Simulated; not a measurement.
# Ni2Sb4, r2SCAN: a self-consistent calculation at fixed positions

Program: an electronic-structure code (development build), plane waves with its own PAW datasets. The cell is a known structure type with other elements put in, at an estimated volume. It was generated, and needn't be a real material.

## Input

Lengths are in Å, energies in eV and positions fractional. Keys for the starting density, mixing and convergence are left out.

```yaml
crystal:
  lattice:
    - [5.764369, 0.0, 0.0]
    - [0.0, 6.4609, 0.0]
    - [0.0, 0.0, 3.159789]
  atoms:
    - { symbol: Ni, position: [0.0, 0.0, 0.0] }
    - { symbol: Ni, position: [0.5, 0.5, 0.5] }
    - { symbol: Sb, position: [0.188, 0.357, 0.0] }
    - { symbol: Sb, position: [0.812, 0.643, 0.0] }
    - { symbol: Sb, position: [0.688, 0.143, 0.5] }
    - { symbol: Sb, position: [0.312, 0.857, 0.5] }
kpoints:
  mp_grid: { grid: [3, 3, 6], shift: [0.5, 0.5, 0.5] }
magnetization:
  spin_polarized: false
scf:
  occupations: { method: fermi_dirac }
  lower_state_search: "off"
hamiltonian:
  pseudopotentials: { kind: paw }
  xc: r2scan
basis:
  ecutwfc: 500
```

## Result

- Free energy: -37687.5252 eV per cell, -6281.2542 eV per atom (its zero depends on the PAW datasets)
- Energy extrapolated to zero smearing: -37687.4664 eV per cell
- Valence electrons: 96
- k-points at the start of the run: 12
- Spin: not polarised

Electrons near each atom are the smooth valence density's integral over a sphere (radii in Å: Ni 1.38, Sb 1.40). The spheres may overlap, only waves up to 11 Å⁻¹ are summed, and the values aren't ionic charges.

| Atom | Electrons |
|---|---|
| Ni 1 | 17.93 |
| Ni 2 | 17.93 |
| Sb 3 | 13.24 |
| Sb 4 | 13.24 |
| Sb 5 | 13.24 |
| Sb 6 | 13.24 |

Long-wave Fourier components of the smooth valence density, as its integral over the cell times exp(-iG·r), in electrons:

| h k l | d, Å | Re | Im |
|---|---|---|---|
| 1 1 0 | 4.301 | 20.6 | 0.00 |
| 1 -1 0 | 4.301 | 20.6 | 0.00 |
| 0 2 0 | 3.230 | 19.9 | 0.00 |
| 2 0 0 | 2.882 | 2.41 | 0.00 |
| 0 1 1 | 2.838 | 5.48 | 0.00 |
| 0 1 -1 | 2.838 | 5.48 | 0.00 |
| 1 2 0 | 2.818 | 30.2 | 0.00 |
| 1 -2 0 | 2.818 | -30.2 | 0.00 |
| 1 0 1 | 2.771 | 38.9 | 0.00 |
| 1 0 -1 | 2.771 | 38.9 | 0.00 |
| 2 1 0 | 2.632 | -17.4 | 0.00 |
| 2 -1 0 | 2.632 | 17.4 | 0.00 |
| 1 1 1 | 2.546 | -22.1 | 0.00 |
| 1 1 -1 | 2.546 | -22.1 | 0.00 |

This state isn't known to be the ground state.
